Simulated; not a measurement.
# Sn2As4Zn2, a composed functional: a self-consistent calculation at fixed positions

Program: an electronic-structure code (development build), plane waves with its own PAW datasets. The cell matches entry 2310651 of the Crystallography Open Database, at 1.041 times its volume per atom.

## Input

Lengths are in Å, energies in eV and positions fractional. Keys for the starting density, mixing and convergence are left out.

```yaml
crystal:
  lattice:
    - [0.0, 5.929289, 0.0]
    - [5.929289, 0.0, 0.0]
    - [2.964645, 2.964645, -5.929289]
  atoms:
    - { symbol: Sn, position: [0.5, 0.5, 0.0] }
    - { symbol: Sn, position: [0.25, 0.75, 0.5] }
    - { symbol: As, position: [0.375, 0.362, 0.75] }
    - { symbol: As, position: [0.638, 0.125, 0.25] }
    - { symbol: As, position: [0.875, 0.888, 0.75] }
    - { symbol: As, position: [0.112, 0.625, 0.25] }
    - { symbol: Zn, position: [0.0, 0.0, 0.0] }
    - { symbol: Zn, position: [0.75, 0.25, 0.5] }
kpoints:
  mp_grid: { grid: [4, 4, 3], shift: [0.0, 0.0, 0.5] }
magnetization:
  spin_polarized: false
scf:
  occupations: { method: fermi_dirac }
  lower_state_search: "off"
hamiltonian:
  pseudopotentials: { kind: paw }
  xc: { exchange: r2scan, correlation: pbesol }
basis:
  ecutwfc: 500
```

## Result

- Free energy: -38240.0455 eV per cell, -4780.0057 eV per atom (its zero depends on the PAW datasets)
- Energy extrapolated to zero smearing: -38240.0454 eV per cell
- Valence electrons: 112
- k-points at the start of the run: 17
- Spin: not polarised

Electrons near each atom are the smooth valence density's integral over a sphere (radii in Å: Sn 1.40, As 1.40, Zn 1.40). The spheres may overlap, only waves up to 11 Å⁻¹ are summed, and the values aren't ionic charges.

| Atom | Electrons |
|---|---|
| Sn 1 | 12.30 |
| Sn 2 | 12.30 |
| As 3 | 14.22 |
| As 4 | 14.22 |
| As 5 | 14.22 |
| As 6 | 14.22 |
| Zn 7 | 11.29 |
| Zn 8 | 11.29 |

Long-wave Fourier components of the smooth valence density, as its integral over the cell times exp(-iG·r), in electrons:

| h k l | d, Å | Re | Im |
|---|---|---|---|
| 0 1 0 | 5.303 | 0.67 | -0.67 |
| 0 1 1 | 5.303 | 0.67 | 0.67 |
| 1 0 0 | 5.303 | 0.67 | 0.67 |
| 1 0 1 | 5.303 | 0.67 | -0.67 |
| 1 1 0 | 3.423 | 36.0 | 43.7 |
| 1 1 2 | 3.423 | 36.0 | -43.7 |
| 1 -1 1 | 3.423 | 36.0 | 43.7 |
| 1 -1 -1 | 3.423 | 36.0 | -43.7 |
| 0 1 2 | 3.289 | -1.06 | 1.06 |
| 1 0 2 | 3.289 | -1.06 | -1.06 |
| 0 1 -1 | 3.289 | -1.06 | -1.06 |
| 1 0 -1 | 3.289 | -1.06 | 1.06 |
| 0 0 2 | 2.965 | -7.14 | 0.00 |
| 0 2 1 | 2.965 | -6.89 | 0.00 |

This state isn't known to be the ground state.
